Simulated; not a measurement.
# Si4O8, a composed functional: a self-consistent calculation at fixed positions

Program: an electronic-structure code (development build), plane waves with its own PAW datasets. The cell matches entry 8104536 of the Crystallography Open Database, at 0.989 times its volume per atom.

## Input

Lengths are in Å, energies in eV and positions fractional. Keys for the starting density, mixing and convergence are left out.

```yaml
crystal:
  lattice:
    - [4.36158609, 2.50258206, 0.0]
    - [4.36158609, -2.50258206, 0.0]
    - [0.0, 0.0, -8.18220798]
  atoms:
    - { symbol: Si, position: [0.7151, 0.6211, 0.8121] }
    - { symbol: Si, position: [0.2849, 0.3789, 0.3121] }
    - { symbol: Si, position: [0.6211, 0.7151, 0.1879] }
    - { symbol: Si, position: [0.3789, 0.2849, 0.6879] }
    - { symbol: O, position: [0.3315, 0.3315, 0.5] }
    - { symbol: O, position: [0.6685, 0.6685, 0.0] }
    - { symbol: O, position: [0.5714, 0.4286, 0.75] }
    - { symbol: O, position: [0.4286, 0.5714, 0.25] }
    - { symbol: O, position: [0.5711, 0.9359, 0.7208] }
    - { symbol: O, position: [0.4289, 0.0641, 0.2208] }
    - { symbol: O, position: [0.9359, 0.5711, 0.2792] }
    - { symbol: O, position: [0.0641, 0.4289, 0.7792] }
kpoints:
  mp_grid: { grid: [4, 4, 3], shift: [0.5, 0.5, 0.5] }
magnetization:
  spin_polarized: false
scf:
  occupations: { method: fermi_dirac }
  lower_state_search: "off"
hamiltonian:
  pseudopotentials: { kind: paw }
  xc: { exchange: b88, correlation: pbe }
basis:
  ecutwfc: 420
```

## Result

- Free energy: -7115.4910 eV per cell, -592.9576 eV per atom (its zero depends on the PAW datasets)
- Energy extrapolated to zero smearing: -7115.4910 eV per cell
- Valence electrons: 64
- k-points at the start of the run: 12
- Spin: not polarised

Electrons near each atom are the smooth valence density's integral over a sphere (radii in Å: Si 1.40, O 0.95). The spheres may overlap, only waves up to 11 Å⁻¹ are summed, and the values aren't ionic charges.

| Atom | Electrons |
|---|---|
| Si 1 | 8.61 |
| Si 2 | 8.61 |
| Si 3 | 8.61 |
| Si 4 | 8.61 |
| O 5 | 6.10 |
| O 6 | 6.10 |
| O 7 | 6.10 |
| O 8 | 6.10 |
| O 9 | 6.11 |
| O 10 | 6.11 |
| O 11 | 6.11 |
| O 12 | 6.11 |

Long-wave Fourier components of the smooth valence density, as its integral over the cell times exp(-iG·r), in electrons:

| h k l | d, Å | Re | Im |
|---|---|---|---|
| 1 1 0 | 4.362 | -20.2 | 0.00 |
| 0 1 0 | 4.341 | -18.3 | 0.00 |
| 1 0 0 | 4.341 | -18.3 | 0.00 |
| 0 0 2 | 4.091 | -24.5 | 0.00 |
| 1 1 1 | 3.849 | 0.00 | -11.0 |
| 1 1 -1 | 3.849 | 0.00 | -11.0 |
| 0 1 1 | 3.835 | 5.71 | 9.37 |
| 0 1 -1 | 3.835 | -5.71 | 9.37 |
| 1 0 1 | 3.835 | -5.71 | 9.37 |
| 1 0 -1 | 3.835 | 5.71 | 9.37 |
| 1 1 2 | 2.984 | 4.41 | 0.00 |
| 1 1 -2 | 2.984 | 4.41 | 0.00 |
| 0 1 2 | 2.977 | 4.74 | -6.60 |
| 0 1 -2 | 2.977 | 4.74 | 6.60 |

This state isn't known to be the ground state.
